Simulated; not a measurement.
# NiCl2, a composed functional: a self-consistent calculation at fixed positions

Program: an electronic-structure code (development build), plane waves with its own PAW datasets. The cell matches entry 9009132 of the Crystallography Open Database, at 0.981 times its volume per atom.

## Input

Lengths are in Å, energies in eV and positions fractional. Keys for the starting density, mixing and convergence are left out.

```yaml
crystal:
  lattice:
    - [1.76007381, 1.01618306, 5.74105972]
    - [-1.76007381, 1.01618306, 5.74105972]
    - [0.0, -2.03235618, 5.74105972]
  atoms:
    - { symbol: Ni, position: [0.0, 0.0, 0.0], spin: 2.0 }
    - { symbol: Cl, position: [0.25, 0.25, 0.25] }
    - { symbol: Cl, position: [0.75, 0.75, 0.75] }
kpoints:
  mp_grid: { grid: [4, 4, 4], shift: [0, 0, 0] }
magnetization:
  spin_polarized: true
scf:
  occupations: { method: gaussian, width: 0.0151 }
hamiltonian:
  pseudopotentials: { kind: paw }
  xc:
    exchange: pbe
    correlation: pbe
    exx: { coeff: 0.456, omega: 0.328 }
basis:
  ecutwfc: 420
```

## Result

The hybrid ran on the mesh above. Its free energy and density were then corrected to a 6×6×6 mesh, by adding the change that a PBE run showed between the two meshes.

- Free energy: -8002.4230 eV per cell, -2667.4743 eV per atom (its zero depends on the PAW datasets)
- Valence electrons: 32
- k-points at the start of the run: 13
- Spin: collinear
- Total spin moment of the cell: about 2.0 μB

Electrons near each atom are the smooth valence density's integral over a sphere (radii in Å: Ni 1.38, Cl 1.28). The spheres may overlap, only waves up to 11 Å⁻¹ are summed, and the values aren't ionic charges. The spin moments are the program's own, from other spheres that don't overlap.

| Atom | Electrons | Spin moment, μB |
|---|---|---|
| Ni 1 | 16.96 | 1.80 |
| Cl 2 | 6.27 | 0.09 |
| Cl 3 | 6.27 | 0.09 |

Long-wave Fourier components of the smooth valence density, as its integral over the cell times exp(-iG·r), in electrons:

| h k l | d, Å | Re | Im |
|---|---|---|---|
| 1 1 1 | 5.741 | 16.2 | 0.00 |
| 0 1 0 | 3.002 | 13.4 | 0.00 |
| 1 0 0 | 3.002 | 13.4 | 0.00 |
| 0 0 1 | 3.002 | 13.4 | 0.00 |
| 0 1 1 | 2.874 | 6.53 | 0.00 |
| 1 0 1 | 2.874 | 6.53 | 0.00 |
| 1 1 0 | 2.874 | 6.53 | 0.00 |
| 2 2 2 | 2.870 | 6.58 | 0.00 |
| 1 2 1 | 2.488 | 17.2 | 0.00 |
| 2 1 1 | 2.488 | 17.2 | 0.00 |
| 1 1 2 | 2.488 | 17.2 | 0.00 |
| 1 2 2 | 2.283 | 11.4 | 0.00 |
| 2 1 2 | 2.283 | 11.4 | 0.00 |
| 2 2 1 | 2.283 | 11.4 | 0.00 |

This state isn't known to be the ground state.
